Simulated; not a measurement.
# GaFeF4, r2SCAN: a self-consistent calculation at fixed positions

Program: an electronic-structure code (development build), plane waves with its own PAW datasets. The cell is a known structure type with other elements put in, at an estimated volume. It was generated, and needn't be a real material.

## Input

Lengths are in Å, energies in eV and positions fractional. Keys for the starting density, mixing and convergence are left out.

```yaml
crystal:
  lattice:
    - [3.39237851, 0.0, 0.0]
    - [0.0, 3.39237851, 0.0]
    - [0.0, 0.0, 5.98599704]
  atoms:
    - { symbol: Ga, position: [0.0, 0.0, 0.0] }
    - { symbol: Fe, position: [0.5, 0.5, 0.5] }
    - { symbol: F, position: [0.5, 0.0, 0.5] }
    - { symbol: F, position: [0.0, 0.5, 0.5] }
    - { symbol: F, position: [0.5, 0.5, 0.215] }
    - { symbol: F, position: [0.5, 0.5, 0.785] }
kpoints:
  mp_grid: { grid: [5, 5, 3], shift: [0.0, 0.0, 0.0] }
magnetization:
  spin_polarized: false
scf:
  occupations: { method: gaussian, width: 0.0615 }
  lower_state_search: "off"
hamiltonian:
  pseudopotentials: { kind: paw }
  xc: r2scan
basis:
  ecutwfc: 500
```

## Result

- Free energy: -11513.0736 eV per cell, -1918.8456 eV per atom (its zero depends on the PAW datasets)
- Energy extrapolated to zero smearing: -11513.0696 eV per cell
- Valence electrons: 57
- k-points at the start of the run: 12
- Spin: not polarised

Electrons near each atom are the smooth valence density's integral over a sphere (radii in Å: Ga 1.40, Fe 1.40, F 0.96). The spheres may overlap, only waves up to 11 Å⁻¹ are summed, and the values aren't ionic charges.

| Atom | Electrons |
|---|---|
| Ga 1 | 11.42 |
| Fe 2 | 20.01 |
| F 3 | 6.97 |
| F 4 | 6.97 |
| F 5 | 6.82 |
| F 6 | 6.82 |

Long-wave Fourier components of the smooth valence density, as its integral over the cell times exp(-iG·r), in electrons:

| h k l | d, Å | Re | Im |
|---|---|---|---|
| 0 0 1 | 5.986 | -13.1 | 0.00 |
| 0 1 0 | 3.392 | -14.1 | 0.00 |
| 1 0 0 | 3.392 | -14.1 | 0.00 |
| 0 0 2 | 2.993 | 21.2 | 0.00 |
| 0 1 1 | 2.951 | 17.7 | 0.00 |
| 0 1 -1 | 2.951 | 17.7 | 0.00 |
| 1 0 1 | 2.951 | 17.7 | 0.00 |
| 1 0 -1 | 2.951 | 17.7 | 0.00 |
| 1 1 0 | 2.399 | 17.7 | 0.00 |
| 1 -1 0 | 2.399 | 17.7 | 0.00 |
| 0 1 2 | 2.244 | 6.49 | 0.00 |
| 0 1 -2 | 2.244 | 6.49 | 0.00 |
| 1 0 2 | 2.244 | 6.49 | 0.00 |
| 1 0 -2 | 2.244 | 6.49 | 0.00 |

This state isn't known to be the ground state.
